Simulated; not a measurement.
# ISi6, PBE: a self-consistent calculation at fixed positions

Program: an electronic-structure code (development build), plane waves with its own PAW datasets. The cell is a known structure type with other elements put in, at an estimated volume. It was generated, and needn't be a real material.

## Input

Lengths are in Å, energies in eV and positions fractional. Keys for the starting density, mixing and convergence are left out.

```yaml
crystal:
  lattice:
    - [5.170649, 0.0, 0.0]
    - [0.0, 5.170649, 0.0]
    - [0.0, 0.0, 5.170649]
  atoms:
    - { symbol: I, position: [0.5, 0.5, 0.5] }
    - { symbol: Si, position: [0.0, 0.0, 0.3019] }
    - { symbol: Si, position: [0.0, 0.0, 0.6981] }
    - { symbol: Si, position: [0.3019, 0.0, 0.0] }
    - { symbol: Si, position: [0.6981, 0.0, 0.0] }
    - { symbol: Si, position: [0.0, 0.3019, 0.0] }
    - { symbol: Si, position: [0.0, 0.6981, 0.0] }
kpoints:
  mp_grid: { grid: [4, 4, 4], shift: [0.5, 0.5, 0.5] }
magnetization:
  spin_polarized: false
scf:
  occupations: { method: cold, width: 0.0307 }
  lower_state_search: "off"
hamiltonian:
  pseudopotentials: { kind: paw }
  xc: pbe
basis:
  ecutwfc: 420
```

## Result

- Free energy: -11318.6319 eV per cell, -1616.9474 eV per atom (its zero depends on the PAW datasets)
- Energy extrapolated to zero smearing: -11318.6320 eV per cell
- Valence electrons: 41
- k-points at the start of the run: 4
- Spin: not polarised

Electrons near each atom are the smooth valence density's integral over a sphere (radii in Å: I 1.40, Si 1.40). The spheres may overlap, only waves up to 11 Å⁻¹ are summed, and the values aren't ionic charges.

| Atom | Electrons |
|---|---|
| I 1 | 15.02 |
| Si 2 | 4.31 |
| Si 3 | 4.31 |
| Si 4 | 4.31 |
| Si 5 | 4.31 |
| Si 6 | 4.31 |
| Si 7 | 4.31 |

Long-wave Fourier components of the smooth valence density, as its integral over the cell times exp(-iG·r), in electrons:

| h k l | d, Å | Re | Im |
|---|---|---|---|
| 0 0 1 | 5.171 | -5.26 | 0.00 |
| 0 1 0 | 5.171 | -5.26 | 0.00 |
| 1 0 0 | 5.171 | -5.26 | 0.00 |
| 0 1 1 | 3.656 | 13.1 | 0.00 |
| 0 1 -1 | 3.656 | 13.1 | 0.00 |
| 1 0 1 | 3.656 | 13.1 | 0.00 |
| 1 0 -1 | 3.656 | 13.1 | 0.00 |
| 1 1 0 | 3.656 | 13.1 | 0.00 |
| 1 -1 0 | 3.656 | 13.1 | 0.00 |
| 1 1 1 | 2.985 | -11.9 | 0.00 |
| 1 1 -1 | 2.985 | -11.9 | 0.00 |
| 1 -1 1 | 2.985 | -11.9 | 0.00 |
| 1 -1 -1 | 2.985 | -11.9 | 0.00 |
| 0 0 2 | 2.585 | 10.5 | 0.00 |

This state isn't known to be the ground state.
